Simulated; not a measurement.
# O2AgCu, HSE06: a self-consistent calculation at fixed positions

Program: an electronic-structure code (development build), plane waves with its own PAW datasets. The cell matches entry 1509289 of the Crystallography Open Database, at 0.973 times its volume per atom.

## Input

Lengths are in Å, energies in eV and positions fractional. Keys for the starting density, mixing and convergence are left out.

```yaml
crystal:
  lattice:
    - [0.0, 2.783649, 0.0]
    - [3.010598, -1.391824, 0.0]
    - [1.797291, 0.0, -5.535763]
  atoms:
    - { symbol: O, position: [0.1457, 0.2914, 0.301] }
    - { symbol: O, position: [0.8543, 0.7086, 0.699] }
    - { symbol: Ag, position: [0.0, 0.0, 0.0] }
    - { symbol: Cu, position: [0.5, 0.0, 0.5], spin: 1.0 }
kpoints:
  mp_grid: { grid: [4, 4, 2], shift: [0, 0, 0] }
magnetization:
  spin_polarized: true
scf:
  occupations: { method: fermi_dirac }
hamiltonian:
  pseudopotentials: { kind: paw }
  xc: hse06
basis:
  ecutwfc: 420
```

## Result

The hybrid ran on the mesh above. Its free energy and density were then corrected to a 7×6×3 mesh, by adding the change that a PBE run showed between the two meshes.

- Free energy: -15348.2591 eV per cell, -3837.0648 eV per atom (its zero depends on the PAW datasets)
- Valence electrons: 50
- k-points at the start of the run: 14
- Spin: collinear, with every site's spin moment under 0.01 μB

Electrons near each atom are the smooth valence density's integral over a sphere (radii in Å: O 0.95, Ag 1.40, Cu 1.40). The spheres may overlap, only waves up to 11 Å⁻¹ are summed, and the values aren't ionic charges.

| Atom | Electrons |
|---|---|
| O 1 | 5.66 |
| O 2 | 5.66 |
| Ag 3 | 18.06 |
| Cu 4 | 19.69 |

Long-wave Fourier components of the smooth valence density, as its integral over the cell times exp(-iG·r), in electrons:

| h k l | d, Å | Re | Im |
|---|---|---|---|
| 0 0 1 | 5.536 | -4.10 | 0.00 |
| 0 1 1 | 2.941 | -9.02 | 0.00 |
| 0 1 0 | 2.864 | 24.1 | 0.00 |
| 0 0 2 | 2.768 | 19.0 | 0.00 |
| 1 -1 0 | 2.504 | 2.44 | 0.00 |
| 1 0 0 | 2.504 | 2.44 | 0.00 |
| 1 0 1 | 2.406 | 16.3 | 0.00 |
| 1 -1 -1 | 2.406 | 16.3 | 0.00 |
| 0 1 2 | 2.393 | 29.1 | 0.00 |
| 0 1 -1 | 2.273 | 4.46 | 0.00 |
| 1 -1 1 | 2.174 | 25.3 | 0.00 |
| 1 0 -1 | 2.174 | 25.3 | 0.00 |
| 1 0 2 | 1.996 | -2.96 | 0.00 |
| 1 -1 -2 | 1.996 | -2.96 | 0.00 |

This state isn't known to be the ground state.
